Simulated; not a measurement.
# Cl4Te3GePb6, PBE: a self-consistent calculation at fixed positions

Program: an electronic-structure code (development build), plane waves with its own PAW datasets. The cell is a crystal's, with a point defect. It was generated, and needn't be a real material.

## Input

Lengths are in Å, energies in eV and positions fractional. Keys for the starting density, mixing and convergence are left out.

```yaml
crystal:
  lattice:
    - [-4.694947, 4.688415, 4.553229]
    - [4.788768, -4.697612, 4.656247]
    - [4.678926, 4.68159, -4.562426]
  atoms:
    - { symbol: Cl, position: [0.051702, 0.050816, 0.049398] }
    - { symbol: Cl, position: [0.501979, 0.995, 0.434819] }
    - { symbol: Cl, position: [0.455585, 0.497502, 0.005003] }
    - { symbol: Cl, position: [0.998745, 0.446102, 0.503483] }
    - { symbol: Te, position: [0.566855, 0.568237, 0.578933] }
    - { symbol: Te, position: [0.50207, 0.008291, 0.944701] }
    - { symbol: Te, position: [0.9411, 0.503996, 0.990725] }
    - { symbol: Ge, position: [0.999015, 0.941895, 0.500243] }
    - { symbol: Pb, position: [0.252357, 0.570413, 0.315231] }
    - { symbol: Pb, position: [0.762492, 0.94585, 0.193114] }
    - { symbol: Pb, position: [0.301915, 0.245787, 0.563034] }
    - { symbol: Pb, position: [0.184645, 0.749712, 0.937446] }
    - { symbol: Pb, position: [0.554448, 0.300328, 0.25096] }
    - { symbol: Pb, position: [0.944361, 0.185963, 0.745243] }
kpoints:
  mp_grid: { grid: [3, 3, 3], shift: [0.5, 0.0, 0.0] }
magnetization:
  spin_polarized: false
scf:
  occupations: { method: fermi_dirac }
  lower_state_search: "off"
hamiltonian:
  pseudopotentials: { kind: paw }
  xc: pbe
basis:
  ecutwfc: 420
```

## Result

- Free energy: -100988.7531 eV per cell, -7213.4824 eV per atom (its zero depends on the PAW datasets)
- Energy extrapolated to zero smearing: -100988.6455 eV per cell
- Valence electrons: 174
- k-points at the start of the run: 14
- Spin: not polarised

Electrons near each atom are the smooth valence density's integral over a sphere (radii in Å: Cl 1.28, Te 1.40, Ge 1.40, Pb 1.40). The spheres may overlap, only waves up to 11 Å⁻¹ are summed, and the values aren't ionic charges.

| Atom | Electrons |
|---|---|
| Cl 1 | 6.17 |
| Cl 2 | 6.16 |
| Cl 3 | 6.15 |
| Cl 4 | 6.17 |
| Te 5 | 14.26 |
| Te 6 | 14.34 |
| Te 7 | 14.35 |
| Ge 8 | 12.95 |
| Pb 9 | 12.05 |
| Pb 10 | 12.06 |
| Pb 11 | 12.09 |
| Pb 12 | 12.17 |
| Pb 13 | 12.07 |
| Pb 14 | 12.05 |

Long-wave Fourier components of the smooth valence density, as its integral over the cell times exp(-iG·r), in electrons:

| h k l | d, Å | Re | Im |
|---|---|---|---|
| 1 -1 0 | 6.671 | -0.42 | 6.35 |
| 0 1 0 | 6.668 | 0.85 | -7.04 |
| 0 0 1 | 6.648 | 1.34 | -4.89 |
| 0 1 -1 | 6.574 | 0.84 | 10.0 |
| 1 0 0 | 6.561 | 0.54 | -6.53 |
| 1 0 -1 | 6.535 | 0.61 | -7.27 |
| 1 -1 -1 | 4.733 | -40.5 | -5.25 |
| 1 -1 1 | 4.685 | -39.8 | -0.84 |
| 1 1 -1 | 4.604 | -42.2 | 3.50 |
| 1 -2 0 | 3.872 | 9.74 | 13.9 |
| 0 1 1 | 3.861 | 7.75 | 9.76 |
| 1 -2 1 | 3.840 | -10.3 | -14.7 |
| 1 0 1 | 3.827 | 7.33 | 14.0 |
| 2 -1 -1 | 3.817 | -10.6 | 15.0 |

This state isn't known to be the ground state.
